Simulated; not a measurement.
# Ga4B, r2SCAN: a self-consistent calculation at fixed positions

Program: an electronic-structure code (development build), plane waves with its own PAW datasets. The cell is a known structure type with other elements put in, then strained and with its atoms displaced. It was generated, and needn't be a real material.

## Input

Lengths are in Å, energies in eV and positions fractional. Keys for the starting density, mixing and convergence are left out.

```yaml
crystal:
  lattice:
    - [-0.02265, 4.164262, 0.007816]
    - [4.086544, -0.02265, 0.011295]
    - [2.01856, 2.061542, -4.82831]
  atoms:
    - { symbol: Ga, position: [0.679309, 0.226807, 0.544222] }
    - { symbol: Ga, position: [0.227195, 0.777258, 0.493475] }
    - { symbol: Ga, position: [0.308652, 0.392437, 0.247806] }
    - { symbol: Ga, position: [0.594815, 0.570108, 0.773549] }
    - { symbol: B, position: [0.949135, 0.980911, 0.030826] }
kpoints:
  mp_grid: { grid: [5, 5, 4], shift: [0.0, 0.5, 0.5] }
magnetization:
  spin_polarized: false
scf:
  occupations: { method: fermi_dirac, width: 0.0993 }
  lower_state_search: "off"
hamiltonian:
  pseudopotentials: { kind: paw }
  xc: r2scan
basis:
  ecutwfc: 500
```

## Result

- Free energy: -15312.1475 eV per cell, -3062.4295 eV per atom (its zero depends on the PAW datasets)
- Energy extrapolated to zero smearing: -15312.1207 eV per cell
- Valence electrons: 55
- k-points at the start of the run: 50
- Spin: not polarised

Electrons near each atom are the smooth valence density's integral over a sphere (radii in Å: Ga 1.40, B 1.15). The spheres may overlap, only waves up to 11 Å⁻¹ are summed, and the values aren't ionic charges.

| Atom | Electrons |
|---|---|
| Ga 1 | 12.33 |
| Ga 2 | 12.26 |
| Ga 3 | 12.37 |
| Ga 4 | 12.52 |
| B 5 | 1.95 |

Long-wave Fourier components of the smooth valence density, as its integral over the cell times exp(-iG·r), in electrons:

| h k l | d, Å | Re | Im |
|---|---|---|---|
| 0 0 1 | 4.838 | -17.8 | 2.06 |
| 1 0 0 | 3.830 | -13.5 | -4.15 |
| 1 0 1 | 3.820 | -15.0 | -3.79 |
| 0 1 0 | 3.772 | -12.3 | -1.87 |
| 0 1 1 | 3.757 | -10.4 | -0.75 |
| 1 -1 0 | 2.933 | 0.63 | -2.08 |
| 1 1 1 | 2.901 | 0.41 | 3.62 |
| 1 0 -1 | 2.555 | 16.6 | 6.80 |
| 1 0 2 | 2.545 | 11.6 | 1.46 |
| 0 1 -1 | 2.538 | 3.10 | 1.13 |
| 0 1 2 | 2.525 | 10.5 | 0.27 |
| 1 -1 1 | 2.509 | 23.2 | 3.81 |
| 1 -1 -1 | 2.506 | 11.3 | 5.90 |
| 1 1 0 | 2.495 | 17.2 | 5.36 |

This state isn't known to be the ground state.
